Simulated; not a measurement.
# RbO4As3, PBE: a self-consistent calculation at fixed positions

Program: an electronic-structure code (development build), plane waves with its own PAW datasets. The cell is a known structure type with other elements put in, at an estimated volume. It was generated, and needn't be a real material.

## Input

Lengths are in Å, energies in eV and positions fractional. Keys for the starting density, mixing and convergence are left out.

```yaml
crystal:
  lattice:
    - [3.879298, 0.0, 0.0]
    - [0.0, 3.879298, 0.0]
    - [0.0, 0.0, 9.629891]
  atoms:
    - { symbol: Rb, position: [0.0, 0.0, 0.5] }
    - { symbol: O, position: [0.0, 0.5, 0.15912] }
    - { symbol: O, position: [0.5, 0.0, 0.15912] }
    - { symbol: O, position: [0.0, 0.5, 0.84088] }
    - { symbol: O, position: [0.5, 0.0, 0.84088] }
    - { symbol: As, position: [0.5, 0.5, 0.29233] }
    - { symbol: As, position: [0.5, 0.5, 0.70767] }
    - { symbol: As, position: [0.0, 0.0, 0.0] }
kpoints:
  mp_grid: { grid: [5, 5, 2], shift: [0.5, 0.5, 0.5] }
magnetization:
  spin_polarized: false
scf:
  occupations: { method: fermi_dirac, width: 0.1278 }
  lower_state_search: "off"
hamiltonian:
  pseudopotentials: { kind: paw }
  xc: pbe
basis:
  ecutwfc: 420
```

## Result

- Free energy: -20096.2544 eV per cell, -2512.0318 eV per atom (its zero depends on the PAW datasets)
- Energy extrapolated to zero smearing: -20096.1705 eV per cell
- Valence electrons: 78
- k-points at the start of the run: 6
- Spin: not polarised

Electrons near each atom are the smooth valence density's integral over a sphere (radii in Å: Rb 1.40, O 0.95, As 1.40). The spheres may overlap, only waves up to 11 Å⁻¹ are summed, and the values aren't ionic charges.

| Atom | Electrons |
|---|---|
| Rb 1 | 7.48 |
| O 2 | 5.39 |
| O 3 | 5.39 |
| O 4 | 5.39 |
| O 5 | 5.39 |
| As 6 | 13.57 |
| As 7 | 13.57 |
| As 8 | 13.25 |

Long-wave Fourier components of the smooth valence density, as its integral over the cell times exp(-iG·r), in electrons:

| h k l | d, Å | Re | Im |
|---|---|---|---|
| 0 0 1 | 9.630 | 11.3 | 0.00 |
| 0 0 2 | 4.815 | -11.8 | 0.00 |
| 0 1 0 | 3.879 | -6.03 | 0.00 |
| 1 0 0 | 3.879 | -6.03 | 0.00 |
| 0 1 1 | 3.598 | 11.8 | 0.00 |
| 0 1 -1 | 3.598 | 11.8 | 0.00 |
| 1 0 1 | 3.598 | 11.8 | 0.00 |
| 1 0 -1 | 3.598 | 11.8 | 0.00 |
| 0 0 3 | 3.210 | 2.38 | 0.00 |
| 0 1 2 | 3.021 | 31.0 | 0.00 |
| 0 1 -2 | 3.021 | 31.0 | 0.00 |
| 1 0 2 | 3.021 | 31.0 | 0.00 |
| 1 0 -2 | 3.021 | 31.0 | 0.00 |
| 1 1 0 | 2.743 | 15.0 | 0.00 |

This state isn't known to be the ground state.
